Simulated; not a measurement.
# Cu2S4, PBE: a self-consistent calculation at fixed positions

Program: an electronic-structure code (development build), plane waves with its own PAW datasets. The cell is a known structure type with other elements put in, at an estimated volume. It was generated, and needn't be a real material.

## Input

Lengths are in Å, energies in eV and positions fractional. Keys for the starting density, mixing and convergence are left out.

```yaml
crystal:
  lattice:
    - [3.36276915, 0.0, 0.0]
    - [0.0, 4.43047408, 0.0]
    - [0.0, 0.0, 5.37843506]
  atoms:
    - { symbol: Cu, position: [0.0, 0.0, 0.0], spin: 1, spin_axis: [-0.00521, -0.33221, 0.94319] }
    - { symbol: Cu, position: [0.5, 0.5, 0.5], spin: 1, spin_axis: [-0.00627, 0.09138, 0.9958] }
    - { symbol: S, position: [0.0, 0.203, 0.375] }
    - { symbol: S, position: [0.5, 0.297, 0.875] }
    - { symbol: S, position: [0.0, 0.797, 0.625] }
    - { symbol: S, position: [0.5, 0.703, 0.125] }
kpoints:
  mp_grid: { grid: [5, 4, 4], shift: [0.5, 0.0, 0.5] }
magnetization:
  noncollinear: true
  spin_orbit: false
scf:
  occupations: { method: fermi_dirac, width: 0.1211 }
hamiltonian:
  pseudopotentials: { kind: paw }
  xc: pbe
basis:
  ecutwfc: 420
```

## Result

- Free energy: -16856.9097 eV per cell, -2809.4849 eV per atom (its zero depends on the PAW datasets)
- Energy extrapolated to zero smearing: -16856.8425 eV per cell
- Valence electrons: 62
- k-points at the start of the run: 18
- Spin: spinor wavefunctions, with every site's spin moment under 0.01 μB

Electrons near each atom are the smooth valence density's integral over a sphere (radii in Å: Cu 1.40, S 1.32). The spheres may overlap, only waves up to 11 Å⁻¹ are summed, and the values aren't ionic charges.

| Atom | Electrons |
|---|---|
| Cu 1 | 19.54 |
| Cu 2 | 19.54 |
| S 3 | 5.56 |
| S 4 | 5.56 |
| S 5 | 5.56 |
| S 6 | 5.56 |

Long-wave Fourier components of the smooth valence density, as its integral over the cell times exp(-iG·r), in electrons:

| h k l | d, Å | Re | Im |
|---|---|---|---|
| 0 1 1 | 3.420 | 28.1 | 0.00 |
| 0 1 -1 | 3.420 | 28.1 | 0.00 |
| 1 0 1 | 2.851 | 21.8 | 0.00 |
| 1 0 -1 | 2.851 | 21.8 | 0.00 |
| 0 0 2 | 2.689 | 27.6 | 0.00 |
| 1 1 0 | 2.679 | 29.9 | 0.00 |
| 1 -1 0 | 2.679 | 29.9 | 0.00 |
| 1 1 1 | 2.398 | -4.21 | 0.00 |
| 1 1 -1 | 2.398 | 4.21 | 0.00 |
| 1 -1 1 | 2.398 | 4.21 | 0.00 |
| 1 -1 -1 | 2.398 | -4.21 | 0.00 |
| 0 1 2 | 2.299 | 5.45 | 0.00 |
| 0 1 -2 | 2.299 | -5.45 | 0.00 |
| 0 2 0 | 2.215 | 20.1 | 0.00 |

This state isn't known to be the ground state.
